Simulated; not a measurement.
# ZrAg, PBEsol: a self-consistent calculation at fixed positions

Program: an electronic-structure code (development build), plane waves with its own PAW datasets. The system is an isolated atom, molecule or cluster in a periodic box.

## Input

Lengths are in Å, energies in eV and positions fractional. Keys for the starting density, mixing and convergence are left out.

```yaml
crystal:
  lattice:
    - [10.118845, 0.0, 0.0]
    - [0.0, 14.033012, 0.0]
    - [0.0, 0.0, 11.476098]
  atoms:
    - { symbol: Zr, position: [0.51681278, 0.342174115, 0.40062517], spin: 2.0 }
    - { symbol: Ag, position: [0.48318722, 0.657825885, 0.59937483], spin: 1.0 }
kpoints:
  mp_grid: { grid: [1, 1, 1], shift: [0.0, 0.0, 0.0] }
magnetization:
  spin_polarized: true
scf:
  occupations: { method: methfessel_paxton, width: 0.162 }
hamiltonian:
  pseudopotentials: { kind: paw }
  xc: pbesol
basis:
  ecutwfc: 420
```

## Result

- Free energy: -11641.2724 eV per cell, -5820.6362 eV per atom (its zero depends on the PAW datasets)
- Energy extrapolated to zero smearing: -11641.2799 eV per cell
- Valence electrons: 31
- k-points at the start of the run: 1
- Spin: collinear
- Total spin moment of the cell: about 3.0 μB

Electrons near each atom are the smooth valence density's integral over a sphere (radii in Å: Zr 1.40, Ag 1.40). The spheres may overlap, only waves up to 11 Å⁻¹ are summed, and the values aren't ionic charges. The spin moments are the program's own, from other spheres that don't overlap.

| Atom | Electrons | Spin moment, μB |
|---|---|---|
| Zr 1 | 9.92 | 3.24 |
| Ag 2 | 17.82 | -0.59 |

Long-wave Fourier components of the smooth valence density, as its integral over the cell times exp(-iG·r), in electrons:

| h k l | d, Å | Re | Im |
|---|---|---|---|
| 0 1 0 | 14.033 | -16.5 | 6.17 |
| 0 0 1 | 11.476 | -24.1 | 4.32 |
| 1 0 0 | 10.119 | -29.1 | -0.78 |
| 0 1 1 | 8.884 | -1.23 | -7.40 |
| 0 1 -1 | 8.884 | 26.9 | -2.66 |
| 1 1 0 | 8.208 | 18.1 | -5.74 |
| 1 -1 0 | 8.208 | 13.0 | 6.60 |
| 1 0 1 | 7.590 | 24.4 | -3.68 |
| 1 0 -1 | 7.590 | 21.0 | 4.95 |
| 0 2 0 | 7.016 | -11.0 | -6.80 |
| 1 1 1 | 6.676 | -1.71 | 7.41 |
| 1 1 -1 | 6.676 | -26.5 | 1.92 |
| 1 -1 1 | 6.676 | -24.4 | -3.38 |
| 1 -1 -1 | 6.676 | 4.05 | -7.33 |

This state isn't known to be the ground state.
